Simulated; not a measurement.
# SeH4Ba2Al2Ge2, a composed functional: a self-consistent calculation at fixed positions

Program: an electronic-structure code (development build), plane waves with its own PAW datasets. The cell is a stack of two films. It was generated, and needn't be a real material.

## Input

Lengths are in Å, energies in eV and positions fractional. Keys for the starting density, mixing and convergence are left out.

```yaml
crystal:
  lattice:
    - [4.210117, -0.024193, -0.032098]
    - [2.084106, 3.572062, -0.016151]
    - [-0.110614, -0.000407, 14.476931]
  atoms:
    - { symbol: Se, position: [0.214257, 0.079181, 0.112959] }
    - { symbol: H, position: [0.51969, 0.42316, 0.172931] }
    - { symbol: H, position: [0.874196, 0.733692, 0.059485] }
    - { symbol: Ba, position: [0.792833, 0.055842, 0.532384] }
    - { symbol: Ba, position: [0.798795, 0.049787, 0.893606] }
    - { symbol: Al, position: [0.470057, 0.730166, 0.374111] }
    - { symbol: Al, position: [0.429048, 0.750475, 0.724637] }
    - { symbol: Ge, position: [0.104398, 0.385321, 0.343545] }
    - { symbol: Ge, position: [0.143877, 0.373254, 0.698232] }
    - { symbol: H, position: [0.477081, 0.729101, 0.483573] }
    - { symbol: H, position: [0.472953, 0.702923, 0.842375] }
kpoints:
  mp_grid: { grid: [5, 5, 2], shift: [0.5, 0.5, 0.0] }
magnetization:
  spin_polarized: false
scf:
  occupations: { method: fermi_dirac }
  lower_state_search: "off"
hamiltonian:
  pseudopotentials: { kind: paw }
  xc: { exchange: { pbe: 0.79, b88: 0.21 }, correlation: pbesol }
basis:
  ecutwfc: 420
```

## Result

- Free energy: -27158.0779 eV per cell, -2468.9162 eV per atom (its zero depends on the PAW datasets)
- Energy extrapolated to zero smearing: -27158.0033 eV per cell
- Valence electrons: 74
- k-points at the start of the run: 26
- Spin: not polarised

Electrons near each atom are the smooth valence density's integral over a sphere (radii in Å: Se 1.40, H 0.66, Ba 1.40, Al 1.40, Ge 1.40). The spheres may overlap, only waves up to 11 Å⁻¹ are summed, and the values aren't ionic charges.

| Atom | Electrons |
|---|---|
| Se 1 | 14.58 |
| H 2 | 0.43 |
| H 3 | 0.49 |
| Ba 4 | 7.43 |
| Ba 5 | 7.39 |
| Al 6 | 2.44 |
| Al 7 | 2.40 |
| Ge 8 | 13.04 |
| Ge 9 | 13.25 |
| H 10 | 0.75 |
| H 11 | 0.71 |

Long-wave Fourier components of the smooth valence density, as its integral over the cell times exp(-iG·r), in electrons:

| h k l | d, Å | Re | Im |
|---|---|---|---|
| 0 0 1 | 14.476 | -3.44 | -0.67 |
| 0 0 2 | 7.238 | -5.43 | -4.83 |
| 0 0 3 | 4.825 | 6.30 | -14.8 |
| 1 0 0 | 3.648 | 16.9 | -18.1 |
| 0 0 4 | 3.619 | -17.3 | -2.09 |
| 1 1 0 | 3.612 | -17.9 | -6.22 |
| 0 1 0 | 3.584 | 2.52 | -19.5 |
| 1 0 -1 | 3.549 | 4.25 | -0.91 |
| 1 0 1 | 3.527 | -11.4 | -4.39 |
| 1 1 -1 | 3.515 | 16.7 | -10.8 |
| 1 1 1 | 3.493 | -5.06 | -4.74 |
| 0 1 -1 | 3.479 | 15.6 | 5.27 |
| 0 1 1 | 3.479 | 11.7 | -1.49 |
| 1 0 -2 | 3.275 | 6.08 | 11.4 |

This state isn't known to be the ground state.
